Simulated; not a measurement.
# C4Zn2N4, PBE: a self-consistent calculation at fixed positions

Program: an electronic-structure code (development build), plane waves with its own PAW datasets. The cell is strained, with displaced atoms. It was generated, and needn't be a real material.

## Input

Lengths are in Å, energies in eV and positions fractional. Keys for the starting density, mixing and convergence are left out.

```yaml
crystal:
  lattice:
    - [5.785067, 0.042653, 0.104883]
    - [0.042653, 5.878523, -0.059991]
    - [0.104883, -0.059991, 5.811908]
  atoms:
    - { symbol: C, position: [0.189861, 0.192469, 0.189245] }
    - { symbol: C, position: [0.185962, 0.819543, 0.804388] }
    - { symbol: C, position: [0.815923, 0.811954, 0.184153] }
    - { symbol: C, position: [0.811171, 0.182492, 0.818747] }
    - { symbol: Zn, position: [0.007764, 0.992323, 0.998623] }
    - { symbol: Zn, position: [0.487685, 0.497072, 0.506679] }
    - { symbol: "N", position: [0.306292, 0.311251, 0.311629] }
    - { symbol: "N", position: [0.297791, 0.692112, 0.702428] }
    - { symbol: "N", position: [0.701531, 0.702078, 0.295269] }
    - { symbol: "N", position: [0.707804, 0.301299, 0.68951] }
kpoints:
  mp_grid: { grid: [3, 3, 3], shift: [0.0, 0.0, 0.5] }
magnetization:
  spin_polarized: false
scf:
  occupations: { method: fermi_dirac }
  lower_state_search: "off"
hamiltonian:
  pseudopotentials: { kind: paw }
  xc: pbe
basis:
  ecutwfc: 420
```

## Result

- Free energy: -9174.8145 eV per cell, -917.4815 eV per atom (its zero depends on the PAW datasets)
- Energy extrapolated to zero smearing: -9174.8145 eV per cell
- Valence electrons: 60
- k-points at the start of the run: 14
- Spin: not polarised

Electrons near each atom are the smooth valence density's integral over a sphere (radii in Å: C 1.06, Zn 1.40, N 1.02). The spheres may overlap, only waves up to 11 Å⁻¹ are summed, and the values aren't ionic charges.

| Atom | Electrons |
|---|---|
| C 1 | 4.38 |
| C 2 | 4.86 |
| C 3 | 4.79 |
| C 4 | 4.43 |
| Zn 5 | 12.54 |
| Zn 6 | 11.73 |
| N 7 | 5.24 |
| N 8 | 5.46 |
| N 9 | 5.40 |
| N 10 | 5.22 |

Long-wave Fourier components of the smooth valence density, as the integral over the cell of the density times exp(-iG·r), in electrons:

| h k l | d, Å | Re | Im |
|---|---|---|---|
| 0 1 0 | 5.877 | -0.62 | 0.34 |
| 0 0 1 | 5.808 | -0.65 | 0.54 |
| 1 0 0 | 5.782 | -0.06 | -1.18 |
| 0 1 -1 | 4.175 | 22.9 | 1.19 |
| 1 0 1 | 4.174 | 23.0 | 0.63 |
| 1 1 0 | 4.153 | 22.7 | 1.53 |
| 1 -1 0 | 4.091 | 22.6 | -0.07 |
| 0 1 1 | 4.089 | 22.8 | 1.10 |
| 1 0 -1 | 4.025 | 22.0 | 0.58 |
| 1 -1 1 | 3.410 | 0.30 | -21.3 |
| 1 1 1 | 3.397 | 0.46 | 19.8 |
| 1 1 -1 | 3.360 | -0.18 | -21.8 |
| 1 -1 -1 | 3.283 | 0.41 | 18.2 |
| 0 2 0 | 2.938 | 0.41 | 1.47 |

This state isn't known to be the ground state.
